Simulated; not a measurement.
# Se2O6Pb2LiSnIn, r2SCAN: a self-consistent calculation at fixed positions

Program: an electronic-structure code (development build), plane waves with its own PAW datasets. The cell is a stack of two films. It was generated, and needn't be a real material.

## Input

Lengths are in Å, energies in eV and positions fractional. Keys for the starting density, mixing and convergence are left out.

```yaml
crystal:
  lattice:
    - [4.603629, -0.005982, -0.033028]
    - [0.006611, -5.050467, -0.02716]
    - [-0.073412, 0.054628, 10.222816]
  atoms:
    - { symbol: Se, position: [0.249505, 0.516634, 0.552154] }
    - { symbol: Se, position: [0.814719, 0.020383, 0.108698] }
    - { symbol: O, position: [0.783835, 0.787868, 0.218756] }
    - { symbol: O, position: [0.303001, 0.299019, 0.43962] }
    - { symbol: O, position: [0.314325, 0.742992, 0.441025] }
    - { symbol: O, position: [0.785661, 0.241125, 0.204085] }
    - { symbol: Pb, position: [0.742323, 0.030342, 0.455033] }
    - { symbol: Pb, position: [0.30888, 0.532804, 0.197795] }
    - { symbol: O, position: [0.173718, 0.022092, 0.08607] }
    - { symbol: O, position: [0.887079, 0.496671, 0.577888] }
    - { symbol: Li, position: [0.057608, 0.352028, 0.895328] }
    - { symbol: Sn, position: [0.579901, 0.864693, 0.87954] }
    - { symbol: In, position: [0.056658, 0.872653, 0.734383] }
kpoints:
  mp_grid: { grid: [4, 4, 2], shift: [0.5, 0.0, 0.0] }
magnetization:
  spin_polarized: false
scf:
  occupations: { method: fermi_dirac, width: 0.124 }
  lower_state_search: "off"
hamiltonian:
  pseudopotentials: { kind: paw }
  xc: r2scan
basis:
  ecutwfc: 500
```

## Result

- Free energy: -50055.3969 eV per cell, -3850.4151 eV per atom (its zero depends on the PAW datasets)
- Energy extrapolated to zero smearing: -50055.3472 eV per cell
- Valence electrons: 126
- k-points at the start of the run: 16
- Spin: not polarised

Electrons near each atom are the smooth valence density's integral over a sphere (radii in Å: Se 1.40, O 0.95, Pb 1.40, Li 1.40, Sn 1.40, In 1.40). The spheres may overlap, only waves up to 11 Å⁻¹ are summed, and the values aren't ionic charges.

| Atom | Electrons |
|---|---|
| Se 1 | 17.51 |
| Se 2 | 18.30 |
| O 3 | 5.85 |
| O 4 | 5.91 |
| O 5 | 5.84 |
| O 6 | 6.11 |
| Pb 7 | 11.77 |
| Pb 8 | 11.71 |
| O 9 | 5.79 |
| O 10 | 5.75 |
| Li 11 | 2.37 |
| Sn 12 | 12.31 |
| In 13 | 11.57 |

Long-wave Fourier components of the smooth valence density, as its integral over the cell times exp(-iG·r), in electrons:

| h k l | d, Å | Re | Im |
|---|---|---|---|
| 0 0 1 | 10.222 | -8.63 | -13.6 |
| 0 0 2 | 5.111 | 8.98 | -17.7 |
| 0 1 0 | 5.050 | 13.0 | 13.2 |
| 1 0 0 | 4.603 | 7.92 | -0.23 |
| 0 1 -1 | 4.547 | 36.0 | 3.21 |
| 0 1 1 | 4.509 | 12.2 | 1.76 |
| 1 0 -1 | 4.220 | -8.36 | 12.6 |
| 1 0 1 | 4.175 | 7.97 | 20.5 |
| 0 1 -2 | 3.612 | 3.06 | -16.2 |
| 0 1 2 | 3.573 | -6.41 | -1.13 |
| 1 0 -2 | 3.445 | -5.11 | 13.0 |
| 0 0 3 | 3.407 | -39.4 | -3.10 |
| 1 1 0 | 3.406 | 9.50 | 30.6 |
| 1 -1 0 | 3.398 | 2.07 | 37.9 |

This state isn't known to be the ground state.
